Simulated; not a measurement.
# NiZr, a composed functional: a self-consistent calculation at fixed positions

Program: an electronic-structure code (development build), plane waves with its own PAW datasets. The cell is a known structure type with other elements put in, then strained and with its atoms displaced. It was generated, and needn't be a real material.

## Input

Lengths are in Å, energies in eV and positions fractional. Keys for the starting density, mixing and convergence are left out.

```yaml
crystal:
  lattice:
    - [3.026075, 0.021152, 0.030136]
    - [0.021152, 3.317271, -0.007606]
    - [0.030136, -0.007606, 3.163482]
  atoms:
    - { symbol: Ni, position: [0.999709, 0.01472, 0.021614], spin: 2.0 }
    - { symbol: Zr, position: [0.493438, 0.489777, 0.5069], spin: 0.0 }
kpoints:
  mp_grid: { grid: [6, 5, 6], shift: [0, 0, 0] }
magnetization:
  spin_polarized: true
scf:
  occupations: { method: fermi_dirac }
hamiltonian:
  pseudopotentials: { kind: paw }
  xc:
    exchange: pbe
    correlation: pbe
    exx: { coeff: 0.27, omega: 0.308 }
basis:
  ecutwfc: 420
```

## Result

- Free energy: -10024.4682 eV per cell, -5012.2341 eV per atom (its zero depends on the PAW datasets)
- Energy extrapolated to zero smearing: -10024.4452 eV per cell
- Valence electrons: 30
- k-points at the start of the run: 92
- Spin: collinear
- Total spin moment of the cell: about 1.3 μB

Electrons near each atom are the smooth valence density's integral over a sphere (radii in Å: Ni 1.38, Zr 1.40). The spheres may overlap, only waves up to 11 Å⁻¹ are summed, and the values aren't ionic charges. The spin moments are the program's own, from other spheres that don't overlap.

| Atom | Electrons | Spin moment, μB |
|---|---|---|
| Ni 1 | 17.81 | 0.95 |
| Zr 2 | 10.13 | 0.26 |

Long-wave Fourier components of the smooth valence density, as its integral over the cell times exp(-iG·r), in electrons:

| h k l | d, Å | Re | Im |
|---|---|---|---|
| 0 1 0 | 3.317 | 7.62 | -1.76 |
| 0 0 1 | 3.163 | 7.62 | -1.63 |
| 1 0 0 | 3.026 | 7.79 | -0.22 |
| 0 1 -1 | 2.295 | 15.6 | 0.93 |
| 0 1 1 | 2.284 | 15.3 | -2.54 |
| 1 1 0 | 2.250 | 15.3 | -0.63 |
| 1 -1 0 | 2.220 | 15.1 | 0.98 |
| 1 0 1 | 2.208 | 14.9 | -1.52 |
| 1 0 -1 | 2.165 | 14.6 | 1.84 |
| 1 1 1 | 1.843 | 6.79 | -2.33 |
| 1 -1 1 | 1.833 | 7.02 | -0.23 |
| 1 1 -1 | 1.824 | 7.02 | 0.06 |
| 1 -1 -1 | 1.802 | 6.72 | 2.11 |
| 0 2 0 | 1.659 | 10.5 | -1.34 |

This state isn't known to be the ground state.
